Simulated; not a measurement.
# Pd4CrYb, a composed functional: a self-consistent calculation at fixed positions

Program: an electronic-structure code (development build), plane waves with its own PAW datasets. The cell is a known structure type with other elements put in, at an estimated volume. It was generated, and needn't be a real material.

## Input

Lengths are in Å, energies in eV and positions fractional. Keys for the starting density, mixing and convergence are left out.

```yaml
crystal:
  lattice:
    - [0.0, 3.499031, 3.499031]
    - [3.499031, 0.0, 3.499031]
    - [3.499031, 3.499031, 0.0]
  atoms:
    - { symbol: Pd, position: [0.6254, 0.6254, 0.6254] }
    - { symbol: Pd, position: [0.1238, 0.6254, 0.6254] }
    - { symbol: Pd, position: [0.6254, 0.6254, 0.1238] }
    - { symbol: Pd, position: [0.6254, 0.1238, 0.6254] }
    - { symbol: Cr, position: [0.0, 0.0, 0.0] }
    - { symbol: Yb, position: [0.25, 0.25, 0.25] }
kpoints:
  mp_grid: { grid: [5, 5, 5], shift: [0.0, 0.0, 0.0] }
magnetization:
  spin_polarized: false
scf:
  occupations: { method: fermi_dirac }
  lower_state_search: "off"
hamiltonian:
  pseudopotentials: { kind: paw }
  xc: { exchange: { rpbe: 0.61, rpw86: 0.39 }, correlation: lda }
basis:
  ecutwfc: 420
```

## Result

- Free energy: -45509.1814 eV per cell, -7584.8636 eV per atom (its zero depends on the PAW datasets)
- Energy extrapolated to zero smearing: -45508.9816 eV per cell
- Valence electrons: 110
- k-points at the start of the run: 10
- Spin: not polarised

Electrons near each atom are the smooth valence density's integral over a sphere (radii in Å: Pd 1.40, Cr 1.40, Yb 1.40). The spheres may overlap, only waves up to 11 Å⁻¹ are summed, and the values aren't ionic charges.

| Atom | Electrons |
|---|---|
| Pd 1 | 17.94 |
| Pd 2 | 17.94 |
| Pd 3 | 17.94 |
| Pd 4 | 17.94 |
| Cr 5 | 13.21 |
| Yb 6 | 22.38 |

Long-wave Fourier components of the smooth valence density, as its integral over the cell times exp(-iG·r), in electrons:

| h k l | d, Å | Re | Im |
|---|---|---|---|
| 0 1 0 | 4.040 | -8.66 | 0.93 |
| 1 0 0 | 4.040 | -8.66 | 0.93 |
| 1 1 1 | 4.040 | -8.66 | -0.93 |
| 0 0 1 | 4.040 | -8.66 | 0.93 |
| 0 1 1 | 3.499 | -7.83 | 0.00 |
| 1 0 1 | 3.499 | -7.83 | 0.00 |
| 1 1 0 | 3.499 | -7.83 | 0.00 |
| 0 1 -1 | 2.474 | 22.5 | 0.00 |
| 1 0 -1 | 2.474 | 22.5 | 0.00 |
| 1 1 2 | 2.474 | 22.5 | 0.00 |
| 1 2 1 | 2.474 | 22.5 | 0.00 |
| 1 -1 0 | 2.474 | 22.5 | 0.00 |
| 2 1 1 | 2.474 | 22.5 | 0.00 |
| 0 1 2 | 2.110 | 18.4 | 23.9 |

This state isn't known to be the ground state.
